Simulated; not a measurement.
# O4Na2Mn2, r2SCAN: a self-consistent calculation at fixed positions

Program: an electronic-structure code (development build), plane waves with its own PAW datasets. The cell matches entry 1527918 of the Crystallography Open Database, at 1.047 times its volume per atom.

## Input

Lengths are in Å, energies in eV and positions fractional. Keys for the starting density, mixing and convergence are left out.

```yaml
crystal:
  lattice:
    - [5.71756001, 2.90447986, 0.0]
    - [2.85878, -1.45223993, 0.0]
    - [2.28016902, 0.0, -5.39790474]
  atoms:
    - { symbol: O, position: [0.139, 0.278, 0.205], spin: 0.0 }
    - { symbol: O, position: [0.639, 0.278, 0.205], spin: 0.0 }
    - { symbol: O, position: [0.361, 0.722, 0.795], spin: 0.0 }
    - { symbol: O, position: [0.861, 0.722, 0.795], spin: 0.0 }
    - { symbol: Na, position: [0.25, 0.5, 0.5], spin: 0.0 }
    - { symbol: Na, position: [0.75, 0.5, 0.5], spin: 0.0 }
    - { symbol: Mn, position: [0.0, 0.0, 0.0], spin: 4.5 }
    - { symbol: Mn, position: [0.5, 0.0, 0.0], spin: -4.5 }
kpoints:
  mp_grid: { grid: [4, 7, 4], shift: [0.0, 0.5, 0.0] }
magnetization:
  spin_polarized: true
scf:
  occupations: { method: fermi_dirac }
hamiltonian:
  pseudopotentials: { kind: paw }
  xc: r2scan
basis:
  ecutwfc: 500
```

## Result

- Free energy: -13065.4413 eV per cell, -1633.1802 eV per atom (its zero depends on the PAW datasets)
- Energy extrapolated to zero smearing: -13065.4409 eV per cell
- Valence electrons: 72
- k-points at the start of the run: 58
- Spin: collinear
- Total spin moment of the cell: about 0.0 μB

Electrons near each atom are the smooth valence density's integral over a sphere (radii in Å: O 0.95, Na 1.40, Mn 1.40). The spheres may overlap, only waves up to 11 Å⁻¹ are summed, and the values aren't ionic charges. The spin moments are the program's own, from other spheres that don't overlap.

| Atom | Electrons | Spin moment, μB |
|---|---|---|
| O 1 | 5.70 | 0.05 |
| O 2 | 5.70 | -0.05 |
| O 3 | 5.70 | -0.05 |
| O 4 | 5.70 | 0.05 |
| Na 5 | 8.48 | 0.00 |
| Na 6 | 8.48 | 0.00 |
| Mn 7 | 14.66 | 3.35 |
| Mn 8 | 14.66 | -3.35 |

Long-wave Fourier components of the smooth valence density, as its integral over the cell times exp(-iG·r), in electrons:

| h k l | d, Å | Re | Im |
|---|---|---|---|
| 0 0 1 | 5.398 | 16.3 | 0.00 |
| 2 1 1 | 2.842 | 7.94 | 0.00 |
| 0 0 2 | 2.699 | 17.7 | 0.00 |
| 2 1 0 | 2.634 | 16.0 | 0.00 |
| 2 0 0 | 2.543 | 3.21 | 0.00 |
| 0 1 0 | 2.543 | 3.21 | 0.00 |
| 2 0 1 | 2.488 | 14.8 | 0.00 |
| 0 1 1 | 2.488 | 14.8 | 0.00 |
| 2 1 2 | 2.411 | 44.5 | 0.00 |
| 2 0 -1 | 2.150 | 39.4 | 0.00 |
| 0 1 -1 | 2.150 | 39.4 | 0.00 |
| 2 1 -1 | 2.071 | -2.84 | 0.00 |
| 2 0 2 | 2.054 | -0.18 | 0.00 |
| 0 1 2 | 2.054 | -0.19 | 0.00 |

This state isn't known to be the ground state.
